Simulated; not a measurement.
# AuC2O3H2, r2SCAN: a self-consistent calculation at fixed positions

Program: an electronic-structure code (development build), plane waves with its own PAW datasets. The system is an isolated atom, molecule or cluster in a periodic box.

## Input

Lengths are in Å, energies in eV and positions fractional. Keys for the starting density, mixing and convergence are left out.

```yaml
crystal:
  lattice:
    - [12.060609, 0.0, 0.0]
    - [0.0, 12.499351, 0.0]
    - [0.0, 0.0, 9.805847]
  atoms:
    - { symbol: Au, position: [0.484958669, 0.45924478, 0.374941466] }
    - { symbol: C, position: [0.618442621, 0.35001181, 0.406058526] }
    - { symbol: O, position: [0.695154825, 0.294144767, 0.407821507] }
    - { symbol: C, position: [0.541057815, 0.616597819, 0.404426565] }
    - { symbol: O, position: [0.568848276, 0.705855233, 0.424285201] }
    - { symbol: O, position: [0.38533304, 0.426615966, 0.53406873] }
    - { symbol: H, position: [0.400830114, 0.42928627, 0.625058534] }
    - { symbol: H, position: [0.304845175, 0.405787653, 0.52564171] }
kpoints:
  mp_grid: { grid: [1, 1, 1], shift: [0.0, 0.0, 0.0] }
magnetization:
  spin_polarized: false
scf:
  occupations: { method: fermi_dirac, width: 0.0566 }
  lower_state_search: "off"
hamiltonian:
  pseudopotentials: { kind: paw }
  xc: r2scan
total_charge: -1
basis:
  ecutwfc: 500
```

## Result

- Free energy: -15398.5640 eV per cell, -1924.8205 eV per atom (its zero depends on the PAW datasets)
- Energy extrapolated to zero smearing: -15398.5542 eV per cell
- Valence electrons: 48
- k-points at the start of the run: 1
- Spin: not polarised

Electrons near each atom are the smooth valence density's integral over a sphere (radii in Å: Au 1.40, C 1.06, O 0.95, H 0.66). The spheres may overlap, only waves up to 11 Å⁻¹ are summed, and the values aren't ionic charges.

| Atom | Electrons |
|---|---|
| Au 1 | 18.02 |
| C 2 | 4.72 |
| O 3 | 6.00 |
| C 4 | 4.62 |
| O 5 | 5.96 |
| O 6 | 6.08 |
| H 7 | 1.21 |
| H 8 | 0.94 |

Long-wave Fourier components of the smooth valence density, as its integral over the cell times exp(-iG·r), in electrons:

| h k l | d, Å | Re | Im |
|---|---|---|---|
| 0 1 0 | 12.499 | -33.5 | -8.94 |
| 1 0 0 | 12.061 | -38.2 | 4.45 |
| 0 0 1 | 9.806 | -36.5 | -21.4 |
| 1 1 0 | 8.679 | 29.9 | 5.61 |
| 1 -1 0 | 8.679 | 27.0 | -1.57 |
| 0 1 1 | 7.715 | 21.8 | 21.4 |
| 0 1 -1 | 7.715 | 28.1 | -8.40 |
| 1 0 1 | 7.608 | 34.6 | 14.6 |
| 1 0 -1 | 7.608 | 22.8 | -21.7 |
| 1 1 1 | 6.499 | -22.8 | -20.4 |
| 1 1 -1 | 6.499 | -20.8 | 12.5 |
| 1 -1 1 | 6.499 | -23.2 | -10.6 |
| 1 -1 -1 | 6.499 | -16.8 | 11.5 |
| 0 2 0 | 6.250 | 8.70 | 14.1 |

This state isn't known to be the ground state.
